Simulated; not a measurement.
# CoO2, r2SCAN: a self-consistent calculation at fixed positions

Program: an electronic-structure code (development build), plane waves with its own PAW datasets. The system is an isolated atom, molecule or cluster in a periodic box.

## Input

Lengths are in Å, energies in eV and positions fractional. Keys for the starting density, mixing and convergence are left out.

```yaml
crystal:
  lattice:
    - [13.641335, 0.0, 0.0]
    - [0.0, 11.798375, 0.0]
    - [0.0, 0.0, 11.229306]
  atoms:
    - { symbol: Co, position: [0.503442288, 0.507569222, 0.497271292], spin: 3 }
    - { symbol: O, position: [0.386569119, 0.446952958, 0.469603247] }
    - { symbol: O, position: [0.613430881, 0.553047042, 0.530396753] }
kpoints:
  mp_grid: { grid: [1, 1, 1], shift: [0.0, 0.0, 0.0] }
magnetization:
  spin_polarized: true
scf:
  occupations: { method: fermi_dirac }
hamiltonian:
  pseudopotentials: { kind: paw }
  xc: r2scan
basis:
  ecutwfc: 500
```

## Result

- Free energy: -6261.6252 eV per cell, -2087.2084 eV per atom (its zero depends on the PAW datasets)
- Energy extrapolated to zero smearing: -6261.6245 eV per cell
- Valence electrons: 29
- k-points at the start of the run: 1
- Spin: collinear
- Total spin moment of the cell: about 3.0 μB

Electrons near each atom are the smooth valence density's integral over a sphere (radii in Å: Co 1.39, O 0.95). The spheres may overlap, only waves up to 11 Å⁻¹ are summed, and the values aren't ionic charges. The spin moments are the program's own, from other spheres that don't overlap.

| Atom | Electrons | Spin moment, μB |
|---|---|---|
| Co 1 | 17.28 | 2.11 |
| O 2 | 5.41 | -0.53 |
| O 3 | 5.56 | 0.64 |

Long-wave Fourier components of the smooth valence density, as its integral over the cell times exp(-iG·r), in electrons:

| h k l | d, Å | Re | Im |
|---|---|---|---|
| 1 0 0 | 13.641 | -25.4 | 0.37 |
| 0 1 0 | 11.798 | -27.7 | 0.76 |
| 0 0 1 | 11.229 | -28.0 | -0.26 |
| 1 1 0 | 8.924 | 21.7 | -1.11 |
| 1 -1 0 | 8.924 | 27.0 | 0.39 |
| 1 0 1 | 8.670 | 23.1 | -0.10 |
| 1 0 -1 | 8.670 | 26.2 | -0.63 |
| 0 1 1 | 8.134 | 26.0 | -0.49 |
| 0 1 -1 | 8.134 | 27.5 | -1.00 |
| 1 1 1 | 6.986 | -19.1 | 0.84 |
| 1 1 -1 | 6.986 | -23.1 | 1.34 |
| 1 -1 1 | 6.986 | -25.3 | -0.65 |
| 1 -1 -1 | 6.986 | -27.0 | -0.12 |
| 2 0 0 | 6.821 | 16.9 | -0.70 |

This state isn't known to be the ground state.
